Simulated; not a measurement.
# Zr2O8Ge2, a composed functional: a self-consistent calculation at fixed positions

Program: an electronic-structure code (development build), plane waves with its own PAW datasets. The cell is strained, with displaced atoms. It was generated, and needn't be a real material.

## Input

Lengths are in Å, energies in eV and positions fractional. Keys for the starting density, mixing and convergence are left out.

```yaml
crystal:
  lattice:
    - [0.059016, 4.882923, 0.038263]
    - [4.672081, 0.059016, 0.009058]
    - [2.355729, 2.429491, -5.186855]
  atoms:
    - { symbol: Zr, position: [0.484025, 0.509151, 0.002194] }
    - { symbol: Zr, position: [0.232099, 0.768669, 0.508027] }
    - { symbol: O, position: [0.256484, 0.369965, 0.830196] }
    - { symbol: O, position: [0.092264, 0.171342, 0.345229] }
    - { symbol: O, position: [0.945067, 0.820548, 0.834095] }
    - { symbol: O, position: [0.549478, 0.504919, 0.347882] }
    - { symbol: O, position: [0.490395, 0.877197, 0.669963] }
    - { symbol: O, position: [0.650648, 0.118408, 0.166113] }
    - { symbol: O, position: [0.826441, 0.429764, 0.654837] }
    - { symbol: O, position: [0.190485, 0.733967, 0.171731] }
    - { symbol: Ge, position: [0.995598, 0.002276, 0.005781] }
    - { symbol: Ge, position: [0.749468, 0.277019, 0.488148] }
kpoints:
  mp_grid: { grid: [4, 4, 4], shift: [0.0, 0.5, 0.0] }
magnetization:
  spin_polarized: false
scf:
  occupations: { method: gaussian, width: 0.0177 }
  lower_state_search: "off"
hamiltonian:
  pseudopotentials: { kind: paw }
  xc: { exchange: r2scan, correlation: pbe }
basis:
  ecutwfc: 500
```

## Result

- Free energy: -21554.3608 eV per cell, -1796.1967 eV per atom (its zero depends on the PAW datasets)
- Energy extrapolated to zero smearing: -21554.3608 eV per cell
- Valence electrons: 100
- k-points at the start of the run: 32
- Spin: not polarised

Electrons near each atom are the smooth valence density's integral over a sphere (radii in Å: Zr 1.40, O 0.95, Ge 1.40). The spheres may overlap, only waves up to 11 Å⁻¹ are summed, and the values aren't ionic charges.

| Atom | Electrons |
|---|---|
| Zr 1 | 10.40 |
| Zr 2 | 10.38 |
| O 3 | 5.88 |
| O 4 | 5.97 |
| O 5 | 5.96 |
| O 6 | 5.98 |
| O 7 | 5.87 |
| O 8 | 5.89 |
| O 9 | 6.01 |
| O 10 | 5.93 |
| Ge 11 | 14.80 |
| Ge 12 | 15.57 |

Long-wave Fourier components of the smooth valence density, as the integral over the cell of the density times exp(-iG·r), in electrons:

| h k l | d, Å | Re | Im |
|---|---|---|---|
| 0 0 1 | 5.210 | -1.24 | -0.60 |
| 1 0 0 | 4.447 | 4.13 | 1.59 |
| 1 0 1 | 4.394 | 4.64 | -4.57 |
| 0 1 0 | 4.268 | 0.40 | -3.22 |
| 0 1 1 | 4.257 | 2.20 | 3.97 |
| 1 1 1 | 3.417 | 1.00 | 3.73 |
| 1 -1 0 | 3.334 | -0.69 | -1.13 |
| 1 1 0 | 2.875 | 31.9 | -0.88 |
| 1 0 -1 | 2.851 | 6.85 | -9.32 |
| 1 1 2 | 2.840 | 26.2 | -2.54 |
| 1 -1 -1 | 2.819 | 26.4 | 2.81 |
| 1 0 2 | 2.809 | 9.01 | 9.69 |
| 1 -1 1 | 2.798 | 26.8 | 3.92 |
| 0 1 -1 | 2.792 | 12.1 | 8.62 |

This state isn't known to be the ground state.
